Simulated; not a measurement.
# V2Rb2Br6, PBE: a self-consistent calculation at fixed positions

Program: an electronic-structure code (development build), plane waves with its own PAW datasets. The cell is a known structure type with other elements put in, then strained and with its atoms displaced. It was generated, and needn't be a real material.

## Input

Lengths are in Å, energies in eV and positions fractional. Keys for the starting density, mixing and convergence are left out.

```yaml
crystal:
  lattice:
    - [3.922352, 6.354305, 0.104919]
    - [-3.884414, 6.332402, 0.081654]
    - [0.019423, 0.089931, 6.159543]
  atoms:
    - { symbol: V, position: [0.978223, 0.040132, 0.994793] }
    - { symbol: V, position: [0.026733, 0.95931, 0.511697] }
    - { symbol: Rb, position: [0.330587, 0.350144, 0.734946] }
    - { symbol: Rb, position: [0.664835, 0.649258, 0.246599] }
    - { symbol: Br, position: [0.143574, 0.198785, 0.216594] }
    - { symbol: Br, position: [0.850768, 0.268861, 0.718749] }
    - { symbol: Br, position: [0.684534, 0.174201, 0.253305] }
    - { symbol: Br, position: [0.822324, 0.832153, 0.772088] }
    - { symbol: Br, position: [0.177874, 0.673155, 0.24333] }
    - { symbol: Br, position: [0.319946, 0.847311, 0.74762] }
kpoints:
  mp_grid: { grid: [3, 3, 3], shift: [0.5, 0.5, 0.0] }
magnetization:
  spin_polarized: false
scf:
  occupations: { method: fermi_dirac }
  lower_state_search: "off"
hamiltonian:
  pseudopotentials: { kind: paw }
  xc: pbe
basis:
  ecutwfc: 420
```

## Result

- Free energy: -29067.9677 eV per cell, -2906.7968 eV per atom (its zero depends on the PAW datasets)
- Energy extrapolated to zero smearing: -29067.7150 eV per cell
- Valence electrons: 86
- k-points at the start of the run: 14
- Spin: not polarised

Electrons near each atom are the smooth valence density's integral over a sphere (radii in Å: V 1.40, Rb 1.40, Br 1.40). The spheres may overlap, only waves up to 11 Å⁻¹ are summed, and the values aren't ionic charges.

| Atom | Electrons |
|---|---|
| V 1 | 12.19 |
| V 2 | 12.07 |
| Rb 3 | 7.43 |
| Rb 4 | 7.43 |
| Br 5 | 6.12 |
| Br 6 | 6.30 |
| Br 7 | 6.13 |
| Br 8 | 6.11 |
| Br 9 | 6.12 |
| Br 10 | 6.15 |

Long-wave Fourier components of the smooth valence density, as its integral over the cell times exp(-iG·r), in electrons:

| h k l | d, Å | Re | Im |
|---|---|---|---|
| 1 0 0 | 6.665 | 23.2 | -0.29 |
| 0 1 0 | 6.631 | 21.3 | -1.47 |
| 1 1 0 | 6.341 | 24.8 | -0.26 |
| 0 0 1 | 6.157 | 0.43 | 1.11 |
| 1 0 1 | 4.570 | 4.11 | 3.66 |
| 0 1 1 | 4.535 | 2.64 | 0.32 |
| 0 1 -1 | 4.489 | -0.89 | -8.14 |
| 1 1 1 | 4.484 | -5.40 | -1.48 |
| 1 0 -1 | 4.477 | -2.46 | 1.61 |
| 1 1 -1 | 4.354 | 2.58 | -2.98 |
| 1 -1 0 | 3.903 | 20.6 | 3.28 |
| 2 1 0 | 3.726 | 21.5 | -0.43 |
| 1 2 0 | 3.709 | 21.0 | -2.49 |
| 2 0 0 | 3.333 | 1.78 | -0.55 |

This state isn't known to be the ground state.
